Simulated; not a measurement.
# CrO3Tl, PBE +U: a self-consistent calculation at fixed positions

Program: an electronic-structure code (development build), plane waves with its own PAW datasets. The cell is a known structure type with other elements put in, at an estimated volume. It was generated, and needn't be a real material.

## Input

Lengths are in Å, energies in eV and positions fractional. Keys for the starting density, mixing and convergence are left out.

```yaml
crystal:
  lattice:
    - [3.84957041, 0.0, 0.0]
    - [0.0, 3.84957041, 0.0]
    - [0.0, 0.0, 3.84957041]
  atoms:
    - { symbol: Cr, position: [0.0, 0.0, 0.0], spin: 1.0 }
    - { symbol: O, position: [0.5, 0.0, 0.0] }
    - { symbol: O, position: [0.0, 0.5, 0.0] }
    - { symbol: O, position: [0.0, 0.0, 0.5] }
    - { symbol: Tl, position: [0.5, 0.5, 0.5] }
kpoints:
  mp_grid: { grid: [5, 5, 5], shift: [0.0, 0.0, 0.0] }
magnetization:
  spin_polarized: true
scf:
  occupations: { method: fermi_dirac }
hamiltonian:
  pseudopotentials: { kind: paw }
  xc: pbe
  hubbard:
    projectors: all-electron-ortho-atomic
    sites: [{ species: Cr, l: d, u_eff: 6.16 }]
basis:
  ecutwfc: 420
```

## Result

- Free energy: -16518.1141 eV per cell, -3303.6228 eV per atom (its zero depends on the PAW datasets)
- Energy extrapolated to zero smearing: -16518.0636 eV per cell
- Valence electrons: 45
- k-points at the start of the run: 10
- Spin: collinear
- Total spin moment of the cell: about 2.5 μB

Electrons near each atom are the smooth valence density's integral over a sphere (radii in Å: Cr 1.40, O 0.95, Tl 1.40). The spheres may overlap, only waves up to 11 Å⁻¹ are summed, and the values aren't ionic charges. The spin moments are the program's own, from other spheres that don't overlap.

| Atom | Electrons | Spin moment, μB |
|---|---|---|
| Cr 1 | 14.49 | 2.29 |
| O 2 | 5.66 | -0.12 |
| O 3 | 5.66 | -0.12 |
| O 4 | 5.66 | -0.12 |
| Tl 5 | 11.01 | 0.04 |

Eigenvalues of the Hubbard occupation matrices (spin up; spin down):

- Cr 1 3d: 0.32 0.32 0.95 0.95 0.95; 0.09 0.09 0.09 0.25 0.25

Long-wave Fourier components of the smooth valence density, as the integral over the cell of the density times exp(-iG·r), in electrons:

| h k l | d, Å | Re | Im |
|---|---|---|---|
| 0 0 1 | 3.850 | 7.08 | 0.00 |
| 0 1 0 | 3.850 | 7.08 | 0.00 |
| 1 0 0 | 3.850 | 7.08 | 0.00 |
| 0 1 1 | 2.722 | 10.6 | 0.00 |
| 0 1 -1 | 2.722 | 10.6 | 0.00 |
| 1 0 1 | 2.722 | 10.6 | 0.00 |
| 1 0 -1 | 2.722 | 10.6 | 0.00 |
| 1 1 0 | 2.722 | 10.6 | 0.00 |
| 1 -1 0 | 2.722 | 10.6 | 0.00 |
| 1 1 1 | 2.223 | -7.66 | 0.00 |
| 1 1 -1 | 2.223 | -7.66 | 0.00 |
| 1 -1 1 | 2.223 | -7.66 | 0.00 |
| 1 -1 -1 | 2.223 | -7.66 | 0.00 |
| 0 0 2 | 1.925 | 18.5 | 0.00 |

This state isn't known to be the ground state.
